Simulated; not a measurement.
# Pr2Si4Fe4, PBE +U: a self-consistent calculation at fixed positions

Program: an electronic-structure code (development build), plane waves with its own PAW datasets. The cell matches entry 1527752 of the Crystallography Open Database, at 1.037 times its volume per atom.

## Input

Lengths are in Å, energies in eV and positions fractional. Keys for the starting density, mixing and convergence are left out.

```yaml
crystal:
  lattice:
    - [0.0, 0.0, 10.14774783]
    - [-4.06982785, 4.06982785, 0.0]
    - [2.03491392, 2.03491392, -5.07387391]
  atoms:
    - { symbol: Pr, position: [0.0, 0.0, 0.0], spin: 2.0 }
    - { symbol: Pr, position: [0.5, 0.5, 0.0], spin: -2.0 }
    - { symbol: Si, position: [0.3648, 0.0, 0.0] }
    - { symbol: Si, position: [0.8648, 0.5, 0.0] }
    - { symbol: Si, position: [0.1352, 0.5, 0.0] }
    - { symbol: Si, position: [0.6352, 0.0, 0.0] }
    - { symbol: Fe, position: [0.0, 0.75, 0.5], spin: 4.0 }
    - { symbol: Fe, position: [0.5, 0.25, 0.5], spin: -4.0 }
    - { symbol: Fe, position: [0.0, 0.25, 0.5], spin: 4.0 }
    - { symbol: Fe, position: [0.5, 0.75, 0.5], spin: -4.0 }
kpoints:
  mp_grid: { grid: [4, 3, 6], shift: [0.0, 0.5, 0.5] }
magnetization:
  spin_polarized: true
scf:
  occupations: { method: fermi_dirac, width: 0.0153 }
hamiltonian:
  pseudopotentials: { kind: paw }
  xc: pbe
  hubbard:
    projectors: all-electron-ortho-atomic
    sites: [{ species: Pr, l: f, u_eff: 6.55 }]
basis:
  ecutwfc: 420
```

## Result

- Free energy: -34338.7086 eV per cell, -3433.8709 eV per atom (its zero depends on the PAW datasets)
- Energy extrapolated to zero smearing: -34338.7065 eV per cell
- Valence electrons: 106
- k-points at the start of the run: 24
- Spin: collinear
- Total spin moment of the cell: about 0.0 μB

Electrons near each atom are the smooth valence density's integral over a sphere (radii in Å: Pr 1.40, Si 1.40, Fe 1.40). The spheres may overlap, only waves up to 11 Å⁻¹ are summed, and the values aren't ionic charges. The spin moments are the program's own, from other spheres that don't overlap.

| Atom | Electrons | Spin moment, μB |
|---|---|---|
| Pr 1 | 10.39 | 2.00 |
| Pr 2 | 10.39 | -2.00 |
| Si 3 | 3.68 | 0.00 |
| Si 4 | 3.68 | 0.00 |
| Si 5 | 3.68 | 0.00 |
| Si 6 | 3.68 | 0.00 |
| Fe 7 | 15.95 | 0.94 |
| Fe 8 | 15.95 | -0.94 |
| Fe 9 | 15.95 | 0.94 |
| Fe 10 | 15.95 | -0.94 |

Long-wave Fourier components of the smooth valence density, as its integral over the cell times exp(-iG·r), in electrons:

| h k l | d, Å | Re | Im |
|---|---|---|---|
| 2 0 -1 | 5.074 | -39.2 | 0.00 |
| 1 1 0 | 3.777 | 9.94 | 0.00 |
| 1 -1 0 | 3.777 | 9.94 | 0.00 |
| 1 1 -1 | 3.777 | 9.95 | 0.00 |
| 1 -1 -1 | 3.777 | 9.95 | 0.00 |
| 0 2 0 | 2.878 | -30.5 | 0.00 |
| 0 0 1 | 2.878 | -30.5 | 0.00 |
| 3 1 -1 | 2.601 | 11.0 | 0.00 |
| 3 -1 -1 | 2.601 | 11.0 | 0.00 |
| 3 1 -2 | 2.601 | 11.0 | 0.00 |
| 3 -1 -2 | 2.601 | 11.0 | 0.00 |
| 4 0 -2 | 2.537 | 46.9 | 0.00 |
| 2 2 -1 | 2.503 | 48.5 | 0.00 |
| 2 -2 -1 | 2.503 | 48.5 | 0.00 |

This state isn't known to be the ground state. An open f shell has many self-consistent states, and a run often ends in a higher one.
